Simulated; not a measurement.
# WC, r2SCANh: a self-consistent calculation at fixed positions

Program: an electronic-structure code (development build), plane waves with its own PAW datasets. The cell matches entry 2102256 of the Crystallography Open Database, at 0.973 times its volume per atom.

## Input

Lengths are in Å, energies in eV and positions fractional. Keys for the starting density, mixing and convergence are left out.

```yaml
crystal:
  lattice:
    - [2.8729484, 0.0, 0.0]
    - [-1.4364742, 2.48804228, 0.0]
    - [0.0, 0.0, 2.80150618]
  atoms:
    - { symbol: W, position: [0.0, 0.0, 0.0], spin: 1.0 }
    - { symbol: C, position: [0.66667, 0.33333, 0.5], spin: 0.0 }
kpoints:
  mp_grid: { grid: [4, 4, 4], shift: [0, 0, 0] }
magnetization:
  spin_polarized: true
scf:
  occupations: { method: gaussian, width: 0.0138 }
hamiltonian:
  pseudopotentials: { kind: paw }
  xc: r2scanh
basis:
  ecutwfc: 500
```

## Result

The hybrid ran on the mesh above. Its free energy and density were then corrected to a 7×7×6 mesh, by adding the change that an r2SCAN run showed between the two meshes.

- Free energy: -10647.5727 eV per cell, -5323.7863 eV per atom (its zero depends on the PAW datasets)
- Valence electrons: 18
- Spin: collinear
- Total spin moment of the cell: about 0.0 μB

Electrons near each atom are the smooth valence density's integral over a sphere (radii in Å: W 1.40, C 1.06). The spheres may overlap, only waves up to 11 Å⁻¹ are summed, and the values aren't ionic charges. The spin moments are the program's own, from other spheres that don't overlap.

| Atom | Electrons | Spin moment, μB |
|---|---|---|
| W 1 | 13.13 | 0.02 |
| C 2 | 4.20 | 0.00 |

Long-wave Fourier components of the smooth valence density, as its integral over the cell times exp(-iG·r), in electrons:

| h k l | d, Å | Re | Im |
|---|---|---|---|
| 0 0 1 | 2.801 | 4.54 | 0.00 |
| 0 1 0 | 2.488 | 4.76 | -1.60 |
| 1 0 0 | 2.488 | 4.76 | 1.60 |
| 1 -1 0 | 2.488 | 4.76 | -1.60 |
| 0 1 1 | 1.860 | 3.80 | 0.91 |
| 0 1 -1 | 1.860 | 3.80 | 0.91 |
| 1 0 1 | 1.860 | 3.80 | -0.91 |
| 1 0 -1 | 1.860 | 3.80 | -0.91 |
| 1 -1 1 | 1.860 | 3.80 | 0.91 |
| 1 -1 -1 | 1.860 | 3.80 | 0.91 |
| 1 1 0 | 1.437 | 1.96 | 0.00 |
| 1 -2 0 | 1.437 | 1.96 | 0.00 |
| 2 -1 0 | 1.437 | 1.96 | 0.00 |
| 0 0 2 | 1.401 | 1.76 | 0.00 |

This state isn't known to be the ground state.
